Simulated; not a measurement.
# Mn2F4, r2SCAN: a self-consistent calculation at fixed positions

Program: an electronic-structure code (development build), plane waves with its own PAW datasets. The cell is a known structure type with other elements put in, at an estimated volume. It was generated, and needn't be a real material.

## Input

Lengths are in Å, energies in eV and positions fractional. Keys for the starting density, mixing and convergence are left out.

```yaml
crystal:
  lattice:
    - [4.94293924, 0.0, 0.0]
    - [0.0, 4.94293924, 0.0]
    - [0.0, 0.0, 3.2492494]
  atoms:
    - { symbol: Mn, position: [0.0, 0.0, 0.0], spin: 4.5 }
    - { symbol: Mn, position: [0.5, 0.5, 0.5], spin: -4.5 }
    - { symbol: F, position: [0.304, 0.304, 0.0] }
    - { symbol: F, position: [0.696, 0.696, 0.0] }
    - { symbol: F, position: [0.804, 0.196, 0.5] }
    - { symbol: F, position: [0.196, 0.804, 0.5] }
kpoints:
  mp_grid: { grid: [4, 4, 6], shift: [0.0, 0.0, 0.0] }
magnetization:
  spin_polarized: true
scf:
  occupations: { method: fermi_dirac, width: 0.0108 }
hamiltonian:
  pseudopotentials: { kind: paw }
  xc: r2scan
basis:
  ecutwfc: 500
```

## Result

- Free energy: -11052.7648 eV per cell, -1842.1275 eV per atom (its zero depends on the PAW datasets)
- Energy extrapolated to zero smearing: -11052.7648 eV per cell
- Valence electrons: 58
- k-points at the start of the run: 28
- Spin: collinear
- Total spin moment of the cell: about 0.0 μB

Electrons near each atom are the smooth valence density's integral over a sphere (radii in Å: Mn 1.40, F 0.96). The spheres may overlap, only waves up to 11 Å⁻¹ are summed, and the values aren't ionic charges. The spin moments are the program's own, from other spheres that don't overlap.

| Atom | Electrons | Spin moment, μB |
|---|---|---|
| Mn 1 | 14.06 | 4.25 |
| Mn 2 | 14.06 | -4.25 |
| F 3 | 6.76 | -0.03 |
| F 4 | 6.76 | -0.03 |
| F 5 | 6.76 | 0.03 |
| F 6 | 6.76 | 0.03 |

Long-wave Fourier components of the smooth valence density, as its integral over the cell times exp(-iG·r), in electrons:

| h k l | d, Å | Re | Im |
|---|---|---|---|
| 1 1 0 | 3.495 | 24.8 | 0.00 |
| 1 -1 0 | 3.495 | 24.8 | 0.00 |
| 0 1 1 | 2.715 | 12.5 | 0.00 |
| 0 1 -1 | 2.715 | 12.5 | 0.00 |
| 1 0 1 | 2.715 | 12.5 | 0.00 |
| 1 0 -1 | 2.715 | 12.5 | 0.00 |
| 0 2 0 | 2.471 | 3.18 | 0.00 |
| 2 0 0 | 2.471 | 3.18 | 0.00 |
| 1 1 1 | 2.380 | -16.9 | 0.00 |
| 1 1 -1 | 2.380 | -16.9 | 0.00 |
| 1 -1 1 | 2.380 | 16.9 | 0.00 |
| 1 -1 -1 | 2.380 | 16.9 | 0.00 |
| 1 2 0 | 2.211 | 10.5 | 0.00 |
| 1 -2 0 | 2.211 | -10.5 | 0.00 |

This state isn't known to be the ground state.
